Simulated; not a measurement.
# O6F2I4Ge2, PBE: a self-consistent calculation at fixed positions

Program: an electronic-structure code (development build), plane waves with its own PAW datasets. The cell is a known structure type with other elements put in, then strained and with its atoms displaced. It was generated, and needn't be a real material.

## Input

Lengths are in Å, energies in eV and positions fractional. Keys for the starting density, mixing and convergence are left out.

```yaml
crystal:
  lattice:
    - [5.121527, 3.030051, 0.072006]
    - [5.086602, -2.969571, -0.068279]
    - [3.388873, -0.242687, -10.895622]
  atoms:
    - { symbol: O, position: [0.05913, 0.94515, 0.251196] }
    - { symbol: O, position: [0.943583, 0.056956, 0.750553] }
    - { symbol: F, position: [0.500431, 0.991643, 0.999941] }
    - { symbol: F, position: [0.993853, 0.496028, 0.502601] }
    - { symbol: I, position: [0.428357, 0.944587, 0.186188] }
    - { symbol: I, position: [0.059815, 0.571276, 0.318122] }
    - { symbol: I, position: [0.563905, 0.070682, 0.813578] }
    - { symbol: I, position: [0.927478, 0.44584, 0.678389] }
    - { symbol: Ge, position: [0.750095, 0.250921, 0.252687] }
    - { symbol: Ge, position: [0.243833, 0.752981, 0.751782] }
    - { symbol: O, position: [0.566489, 0.746564, 0.755674] }
    - { symbol: O, position: [0.250249, 0.449546, 0.744113] }
    - { symbol: O, position: [0.434333, 0.244983, 0.253133] }
    - { symbol: O, position: [0.741404, 0.564983, 0.255193] }
kpoints:
  mp_grid: { grid: [4, 4, 2], shift: [0.5, 0.5, 0.5] }
magnetization:
  spin_polarized: false
scf:
  occupations: { method: fermi_dirac }
  lower_state_search: "off"
hamiltonian:
  pseudopotentials: { kind: paw }
  xc: pbe
basis:
  ecutwfc: 420
```

## Result

- Free energy: -43635.2419 eV per cell, -3116.8030 eV per atom (its zero depends on the PAW datasets)
- Energy extrapolated to zero smearing: -43635.0451 eV per cell
- Valence electrons: 146
- k-points at the start of the run: 16
- Spin: not polarised

Electrons near each atom are the smooth valence density's integral over a sphere (radii in Å: O 0.95, F 0.96, I 1.40, Ge 1.40). The spheres may overlap, only waves up to 11 Å⁻¹ are summed, and the values aren't ionic charges.

| Atom | Electrons |
|---|---|
| O 1 | 5.68 |
| O 2 | 5.68 |
| F 3 | 6.75 |
| F 4 | 6.81 |
| I 5 | 15.21 |
| I 6 | 15.23 |
| I 7 | 15.19 |
| I 8 | 15.30 |
| Ge 9 | 13.58 |
| Ge 10 | 13.71 |
| O 11 | 5.61 |
| O 12 | 5.68 |
| O 13 | 5.63 |
| O 14 | 5.66 |

Long-wave Fourier components of the smooth valence density, as its integral over the cell times exp(-iG·r), in electrons:

| h k l | d, Å | Re | Im |
|---|---|---|---|
| 0 0 1 | 10.888 | -1.55 | -0.03 |
| 0 0 2 | 5.444 | -81.8 | 0.74 |
| 1 0 0 | 5.165 | 0.39 | 0.62 |
| 0 1 0 | 5.049 | 0.17 | 0.71 |
| 1 1 1 | 5.042 | -0.51 | 0.67 |
| 0 1 1 | 4.963 | 25.9 | -0.97 |
| 1 0 1 | 4.892 | -27.1 | -1.12 |
| 1 1 0 | 4.873 | -23.5 | 0.01 |
| 1 0 -1 | 4.469 | -37.5 | -1.24 |
| 1 1 2 | 4.326 | -40.9 | 0.04 |
| 0 1 -1 | 4.275 | 39.2 | 1.18 |
| 0 1 2 | 4.122 | -2.29 | 0.39 |
| 1 1 -1 | 4.024 | 1.80 | -0.59 |
| 1 0 2 | 3.986 | 0.34 | -0.54 |

This state isn't known to be the ground state.
